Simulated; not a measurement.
# F6AsK, PBE: a self-consistent calculation at fixed positions

Program: an electronic-structure code (development build), plane waves with its own PAW datasets. The cell is strained, with displaced atoms. It was generated, and needn't be a real material.

## Input

Lengths are in Å, energies in eV and positions fractional. Keys for the starting density, mixing and convergence are left out.

```yaml
crystal:
  lattice:
    - [3.719314, 2.170778, 2.379563]
    - [-3.717542, 2.12322, 2.418714]
    - [-0.0403, -4.411408, 2.502463]
  atoms:
    - { symbol: F, position: [0.259866, 0.316762, 0.923666] }
    - { symbol: F, position: [0.916148, 0.241935, 0.254945] }
    - { symbol: F, position: [0.210664, 0.958963, 0.284809] }
    - { symbol: F, position: [0.078372, 0.763199, 0.735573] }
    - { symbol: F, position: [0.741756, 0.737347, 0.053107] }
    - { symbol: F, position: [0.722653, 0.071078, 0.718473] }
    - { symbol: As, position: [0.03208, 0.98558, 0.000659] }
    - { symbol: K, position: [0.530736, 0.475258, 0.521639] }
kpoints:
  mp_grid: { grid: [4, 4, 4], shift: [0.0, 0.0, 0.5] }
magnetization:
  spin_polarized: false
scf:
  occupations: { method: fermi_dirac }
  lower_state_search: "off"
hamiltonian:
  pseudopotentials: { kind: paw }
  xc: pbe
basis:
  ecutwfc: 420
```

## Result

- Free energy: -11244.6556 eV per cell, -1405.5819 eV per atom (its zero depends on the PAW datasets)
- Energy extrapolated to zero smearing: -11244.6556 eV per cell
- Valence electrons: 66
- k-points at the start of the run: 32
- Spin: not polarised

Electrons near each atom are the smooth valence density's integral over a sphere (radii in Å: F 0.96, As 1.40, K 1.40). The spheres may overlap, only waves up to 11 Å⁻¹ are summed, and the values aren't ionic charges.

| Atom | Electrons |
|---|---|
| F 1 | 6.63 |
| F 2 | 6.69 |
| F 3 | 6.86 |
| F 4 | 6.76 |
| F 5 | 6.71 |
| F 6 | 6.64 |
| As 7 | 16.49 |
| K 8 | 7.82 |

Long-wave Fourier components of the smooth valence density, as its integral over the cell times exp(-iG·r), in electrons:

| h k l | d, Å | Re | Im |
|---|---|---|---|
| 0 0 1 | 4.956 | 13.7 | 1.78 |
| 0 1 0 | 4.810 | 14.9 | -0.77 |
| 1 0 0 | 4.797 | 16.0 | -0.55 |
| 1 0 -1 | 3.788 | 16.3 | 0.65 |
| 0 1 -1 | 3.748 | 14.9 | 4.40 |
| 1 -1 0 | 3.718 | 18.9 | -4.30 |
| 0 1 1 | 3.216 | 7.47 | 0.54 |
| 1 0 1 | 3.183 | 12.7 | -5.52 |
| 1 1 0 | 3.146 | 14.9 | 1.08 |
| 1 -1 -1 | 2.998 | 15.6 | 2.54 |
| 1 1 -1 | 2.955 | 14.1 | 1.38 |
| 1 -1 1 | 2.951 | 14.4 | -0.52 |
| 0 0 2 | 2.478 | 0.55 | -0.62 |
| 1 1 1 | 2.433 | -22.6 | -0.54 |

This state isn't known to be the ground state.
